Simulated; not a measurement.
# Mg9Sb6, PBE: a self-consistent calculation at fixed positions

Program: an electronic-structure code (development build), plane waves with its own PAW datasets. The cell is a slab in vacuum. It was generated, and needn't be a real material.

## Input

Lengths are in Å, energies in eV and positions fractional. Keys for the starting density, mixing and convergence are left out.

```yaml
crystal:
  lattice:
    - [8.890813, 0.0, 0.0]
    - [1.100538, -4.514968, 0.0]
    - [0.0, 0.0, 26.49107019]
  atoms:
    - { symbol: Mg, position: [0.574856, 0.575336, 0.32086284] }
    - { symbol: Mg, position: [0.334841, 0.183799, 0.45857131] }
    - { symbol: Mg, position: [0.089415, 0.784682, 0.59222976] }
    - { symbol: Mg, position: [0.3331, 0.217118, 0.3345191] }
    - { symbol: Mg, position: [0.052766, 0.839279, 0.47235402] }
    - { symbol: Mg, position: [0.802815, 0.419119, 0.61069564] }
    - { symbol: Sb, position: [0.031079, 0.325363, 0.40601286] }
    - { symbol: Sb, position: [0.786843, 0.933537, 0.53510508] }
    - { symbol: Sb, position: [0.5363, 0.541572, 0.67913716] }
    - { symbol: Sb, position: [0.622345, 0.079152, 0.38591434] }
    - { symbol: Sb, position: [0.356175, 0.689235, 0.52323132] }
    - { symbol: Sb, position: [0.116793, 0.226034, 0.65978784] }
    - { symbol: Mg, position: [0.946596, 0.909069, 0.32582316] }
    - { symbol: Mg, position: [0.675979, 0.552554, 0.45414799] }
    - { symbol: Mg, position: [0.453079, 0.047467, 0.5999106] }
kpoints:
  mp_grid: { grid: [2, 4, 1], shift: [0.5, 0.0, 0.0] }
magnetization:
  spin_polarized: false
scf:
  occupations: { method: fermi_dirac }
  lower_state_search: "off"
hamiltonian:
  pseudopotentials: { kind: paw }
  xc: pbe
efield:
  axis: 3
  dipole_correction: true
basis:
  ecutwfc: 420
```

## Result

- Free energy: -56220.1012 eV per cell, -3748.0067 eV per atom (its zero depends on the PAW datasets)
- Energy extrapolated to zero smearing: -56219.9124 eV per cell
- Valence electrons: 180
- k-points at the start of the run: 4
- Spin: not polarised

Electrons near each atom are the smooth valence density's integral over a sphere (radii in Å: Mg 1.40, Sb 1.40). The spheres may overlap, only waves up to 11 Å⁻¹ are summed, and the values aren't ionic charges.

| Atom | Electrons |
|---|---|
| Mg 1 | 8.77 |
| Mg 2 | 8.82 |
| Mg 3 | 8.85 |
| Mg 4 | 8.73 |
| Mg 5 | 8.88 |
| Mg 6 | 8.77 |
| Sb 7 | 13.12 |
| Sb 8 | 13.12 |
| Sb 9 | 12.90 |
| Sb 10 | 13.18 |
| Sb 11 | 13.18 |
| Sb 12 | 12.99 |
| Mg 13 | 8.63 |
| Mg 14 | 8.70 |
| Mg 15 | 8.68 |

Long-wave Fourier components of the smooth valence density, as its integral over the cell times exp(-iG·r), in electrons:

| h k l | d, Å | Re | Im |
|---|---|---|---|
| 0 0 1 | 26.491 | -134 | -2.42 |
| 0 0 2 | 13.245 | 37.2 | 2.72 |
| 0 0 3 | 8.830 | 30.1 | -1.16 |
| 1 0 0 | 8.638 | -7.19 | 0.93 |
| 1 0 1 | 8.212 | 8.32 | 0.02 |
| 1 0 -1 | 8.212 | -4.50 | -1.12 |
| 1 0 2 | 7.235 | -0.38 | -2.28 |
| 1 0 -2 | 7.235 | 13.3 | 1.24 |
| 0 0 4 | 6.623 | -30.2 | 0.11 |
| 1 0 3 | 6.175 | -4.69 | 3.59 |
| 1 0 -3 | 6.175 | -6.59 | 1.21 |
| 0 0 5 | 5.298 | -5.45 | -1.84 |
| 1 0 4 | 5.256 | 0.98 | -2.02 |
| 1 0 -4 | 5.256 | -11.6 | -8.87 |

This state isn't known to be the ground state.
